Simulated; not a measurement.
# SrPdSn3, PBE with spin-orbit coupling: a self-consistent calculation at fixed positions

Program: an electronic-structure code (development build), plane waves with its own PAW datasets. The cell matches entry 1523463 of the Crystallography Open Database, at 0.971 times its volume per atom.

## Input

Lengths are in Å, energies in eV and positions fractional. Keys for the starting density, mixing and convergence are left out.

```yaml
crystal:
  lattice:
    - [0.0, 4.743628, 0.0]
    - [4.743628, 0.0, 0.0]
    - [2.371814, 2.371814, -5.560641]
  atoms:
    - { symbol: Sr, position: [0.0, 0.0, 0.0] }
    - { symbol: Pd, position: [0.642, 0.642, 0.716] }
    - { symbol: Sn, position: [0.745, 0.245, 0.51] }
    - { symbol: Sn, position: [0.245, 0.745, 0.51] }
    - { symbol: Sn, position: [0.409, 0.409, 0.182] }
kpoints:
  mp_grid: { grid: [4, 4, 3], shift: [0.5, 0.5, 0.5] }
magnetization:
  noncollinear: true
  spin_orbit: true
scf:
  occupations: { method: fermi_dirac }
hamiltonian:
  pseudopotentials: { kind: paw_fr }
  xc: pbe
basis:
  ecutwfc: 420
```

## Result

- Free energy: -28601.4004 eV per cell, -5720.2801 eV per atom (its zero depends on the PAW datasets)
- Energy extrapolated to zero smearing: -28601.3722 eV per cell
- Valence electrons: 70
- k-points at the start of the run: 16
- Spin: spinor wavefunctions, with every site's spin moment under 0.01 μB

Electrons near each atom are the smooth valence density's integral over a sphere (radii in Å: Sr 1.40, Pd 1.40, Sn 1.40). The spheres may overlap, only waves up to 11 Å⁻¹ are summed, and the values aren't ionic charges.

| Atom | Electrons |
|---|---|
| Sr 1 | 8.02 |
| Pd 2 | 17.50 |
| Sn 3 | 12.34 |
| Sn 4 | 12.34 |
| Sn 5 | 12.37 |

Long-wave Fourier components of the smooth valence density, as its integral over the cell times exp(-iG·r), in electrons:

| h k l | d, Å | Re | Im |
|---|---|---|---|
| 0 0 1 | 5.561 | -14.2 | 6.26 |
| 0 1 0 | 4.363 | -11.5 | 5.66 |
| 0 1 1 | 4.363 | -11.5 | -5.66 |
| 1 0 0 | 4.363 | -11.5 | 5.66 |
| 1 0 1 | 4.363 | -11.5 | -5.66 |
| 1 1 1 | 3.354 | 8.85 | 0.00 |
| 1 -1 0 | 3.354 | 8.85 | 0.00 |
| 0 1 2 | 2.921 | 15.8 | 2.80 |
| 0 1 -1 | 2.921 | 15.8 | -2.80 |
| 1 0 2 | 2.921 | 15.8 | 2.80 |
| 1 0 -1 | 2.921 | 15.8 | -2.80 |
| 1 1 0 | 2.872 | 20.8 | -2.84 |
| 1 1 2 | 2.872 | 20.8 | 2.84 |
| 1 -1 1 | 2.872 | 20.8 | 2.84 |

This state isn't known to be the ground state.
